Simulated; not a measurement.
# SbDyAu, PBE: a self-consistent calculation at fixed positions

Program: an electronic-structure code (development build), plane waves with its own PAW datasets. The cell is a known structure type with other elements put in, at an estimated volume. It was generated, and needn't be a real material.

## Input

Lengths are in Å, energies in eV and positions fractional. Keys for the starting density, mixing and convergence are left out.

```yaml
crystal:
  lattice:
    - [0.0, 3.329273, 3.329273]
    - [3.329273, 0.0, 3.329273]
    - [3.329273, 3.329273, 0.0]
  atoms:
    - { symbol: Sb, position: [0.0, 0.0, 0.0] }
    - { symbol: Dy, position: [0.5, 0.5, 0.5] }
    - { symbol: Au, position: [0.25, 0.25, 0.25] }
kpoints:
  mp_grid: { grid: [5, 5, 5], shift: [0.0, 0.0, 0.0] }
magnetization:
  spin_polarized: false
scf:
  occupations: { method: fermi_dirac }
  lower_state_search: "off"
hamiltonian:
  pseudopotentials: { kind: paw }
  xc: pbe
basis:
  ecutwfc: 420
```

## Result

- Free energy: -30238.0877 eV per cell, -10079.3626 eV per atom (its zero depends on the PAW datasets)
- Energy extrapolated to zero smearing: -30237.6916 eV per cell
- Valence electrons: 54
- k-points at the start of the run: 10
- Spin: not polarised

Electrons near each atom are the smooth valence density's integral over a sphere (radii in Å: Sb 1.40, Dy 1.40, Au 1.40). The spheres may overlap, only waves up to 11 Å⁻¹ are summed, and the values aren't ionic charges.

| Atom | Electrons |
|---|---|
| Sb 1 | 13.16 |
| Dy 2 | 17.98 |
| Au 3 | 18.02 |

Long-wave Fourier components of the smooth valence density, as the integral over the cell of the density times exp(-iG·r), in electrons:

| h k l | d, Å | Re | Im |
|---|---|---|---|
| 1 1 1 | 3.844 | -4.13 | 14.0 |
| 0 0 1 | 3.844 | -4.13 | -14.0 |
| 0 1 0 | 3.844 | -4.13 | -14.0 |
| 1 0 0 | 3.844 | -4.13 | -14.0 |
| 0 1 1 | 3.329 | 10.5 | 0.00 |
| 1 0 1 | 3.329 | 10.5 | 0.00 |
| 1 1 0 | 3.329 | 10.5 | 0.00 |
| 1 1 2 | 2.354 | 26.4 | 0.00 |
| 1 2 1 | 2.354 | 26.4 | 0.00 |
| 1 -1 0 | 2.354 | 26.4 | 0.00 |
| 2 1 1 | 2.354 | 26.4 | 0.00 |
| 0 1 -1 | 2.354 | 26.4 | 0.00 |
| 1 0 -1 | 2.354 | 26.4 | 0.00 |
| 1 2 2 | 2.008 | -2.90 | -6.99 |

This state isn't known to be the ground state. Spin polarisation was switched off, and a magnetic state may lie much lower.
